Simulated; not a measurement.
# PGd, a composed functional: a self-consistent calculation at fixed positions

Program: an electronic-structure code (development build), plane waves with its own PAW datasets. The cell is a known structure type with other elements put in, then strained and with its atoms displaced. It was generated, and needn't be a real material.

## Input

Lengths are in Å, energies in eV and positions fractional. Keys for the starting density, mixing and convergence are left out.

```yaml
crystal:
  lattice:
    - [0.033108, 2.839525, 2.790122]
    - [2.978721, -0.036126, 2.859356]
    - [3.01737, 2.947408, -0.074775]
  atoms:
    - { symbol: P, position: [0.011957, 0.052817, 0.966025] }
    - { symbol: Gd, position: [0.553428, 0.471126, 0.498394] }
kpoints:
  mp_grid: { grid: [6, 5, 5], shift: [0.5, 0.0, 0.5] }
magnetization:
  spin_polarized: true
scf:
  occupations: { method: fermi_dirac, width: 0.0268 }
hamiltonian:
  pseudopotentials: { kind: paw }
  xc: { exchange: rpw86, correlation: lyp }
basis:
  ecutwfc: 420
```

## Result

- Free energy: -10160.3011 eV per cell, -5080.1505 eV per atom (its zero depends on the PAW datasets)
- Energy extrapolated to zero smearing: -10160.3011 eV per cell
- Valence electrons: 23
- k-points at the start of the run: 75
- Spin: collinear
- Total spin moment of the cell: about 7.0 μB

Electrons near each atom are the smooth valence density's integral over a sphere (radii in Å: P 1.39, Gd 1.40). The spheres may overlap, only waves up to 11 Å⁻¹ are summed, and the values aren't ionic charges. The spin moments are the program's own, from other spheres that don't overlap.

| Atom | Electrons | Spin moment, μB |
|---|---|---|
| P 1 | 4.68 | -0.04 |
| Gd 2 | 15.70 | 6.89 |

Long-wave Fourier components of the smooth valence density, as its integral over the cell times exp(-iG·r), in electrons:

| h k l | d, Å | Re | Im |
|---|---|---|---|
| 0 0 1 | 3.454 | -9.15 | 0.43 |
| 0 1 0 | 3.396 | -8.98 | -2.90 |
| 1 1 1 | 3.335 | -8.89 | 1.17 |
| 1 0 0 | 3.286 | -8.28 | 3.53 |
| 0 1 1 | 2.981 | 12.1 | 1.73 |
| 1 0 1 | 2.908 | 11.3 | -2.95 |
| 1 1 0 | 2.860 | 11.4 | -2.23 |
| 1 1 2 | 2.107 | 7.42 | -0.92 |
| 0 1 -1 | 2.092 | 7.21 | 0.95 |
| 1 0 -1 | 2.064 | 6.79 | -2.43 |
| 1 2 1 | 2.062 | 7.15 | 0.05 |
| 1 -1 0 | 2.057 | 6.28 | -3.25 |
| 2 1 1 | 1.990 | 5.98 | -3.05 |
| 0 1 2 | 1.808 | -5.37 | -1.09 |

This state isn't known to be the ground state.
